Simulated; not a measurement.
# BiCu3AuCd2Ti, revPBE: a self-consistent calculation at fixed positions

Program: an electronic-structure code (development build), plane waves with its own PAW datasets. The cell is a stack of two films. It was generated, and needn't be a real material.

## Input

Lengths are in Å, energies in eV and positions fractional. Keys for the starting density, mixing and convergence are left out.

```yaml
crystal:
  lattice:
    - [4.093388, 0.03023, -0.073124]
    - [-0.042752, -6.005467, -0.06019]
    - [-0.097943, 0.057006, 5.736291]
  atoms:
    - { symbol: Bi, position: [0.31162, 0.332928, 0.077093] }
    - { symbol: Cu, position: [0.302823, 0.799596, 0.097913] }
    - { symbol: Cu, position: [0.819604, 0.518259, 0.341411] }
    - { symbol: Cu, position: [0.892467, 0.036167, 0.349407] }
    - { symbol: Au, position: [0.988546, 0.311112, 0.721907] }
    - { symbol: Cd, position: [0.539283, 0.563297, 0.747902] }
    - { symbol: Cd, position: [0.054288, 0.771975, 0.708098] }
    - { symbol: Ti, position: [0.577011, 0.028666, 0.75633] }
kpoints:
  mp_grid: { grid: [5, 3, 3], shift: [0.5, 0.0, 0.5] }
magnetization:
  spin_polarized: false
scf:
  occupations: { method: fermi_dirac }
  lower_state_search: "off"
hamiltonian:
  pseudopotentials: { kind: paw }
  xc: revpbe
basis:
  ecutwfc: 420
```

## Result

- Free energy: -64469.6646 eV per cell, -8058.7081 eV per atom (its zero depends on the PAW datasets)
- Energy extrapolated to zero smearing: -64469.6004 eV per cell
- Valence electrons: 143
- k-points at the start of the run: 23
- Spin: not polarised

Electrons near each atom are the smooth valence density's integral over a sphere (radii in Å: Bi 1.40, Cu 1.40, Au 1.40, Cd 1.40, Ti 1.40). The spheres may overlap, only waves up to 11 Å⁻¹ are summed, and the values aren't ionic charges.

| Atom | Electrons |
|---|---|
| Bi 1 | 13.19 |
| Cu 2 | 18.47 |
| Cu 3 | 18.44 |
| Cu 4 | 18.33 |
| Au 5 | 18.47 |
| Cd 6 | 19.53 |
| Cd 7 | 19.40 |
| Ti 8 | 11.10 |

Long-wave Fourier components of the smooth valence density, as its integral over the cell times exp(-iG·r), in electrons:

| h k l | d, Å | Re | Im |
|---|---|---|---|
| 0 1 0 | 6.004 | -11.2 | 11.3 |
| 0 0 1 | 5.733 | -1.92 | 16.4 |
| 0 1 -1 | 4.189 | 3.21 | 12.9 |
| 0 1 1 | 4.105 | -3.23 | -4.83 |
| 1 0 0 | 4.091 | 16.5 | 3.79 |
| 1 -1 0 | 3.405 | -3.70 | 0.96 |
| 1 0 -1 | 3.387 | -27.2 | -25.2 |
| 1 1 0 | 3.357 | 20.6 | -11.8 |
| 1 0 1 | 3.276 | -19.3 | -36.5 |
| 0 2 0 | 3.002 | 6.21 | 5.33 |
| 1 -1 -1 | 2.950 | -3.22 | 3.49 |
| 1 1 -1 | 2.949 | 4.72 | 1.63 |
| 1 -1 1 | 2.905 | -10.1 | 3.60 |
| 0 0 2 | 2.866 | -43.1 | -3.15 |

This state isn't known to be the ground state.
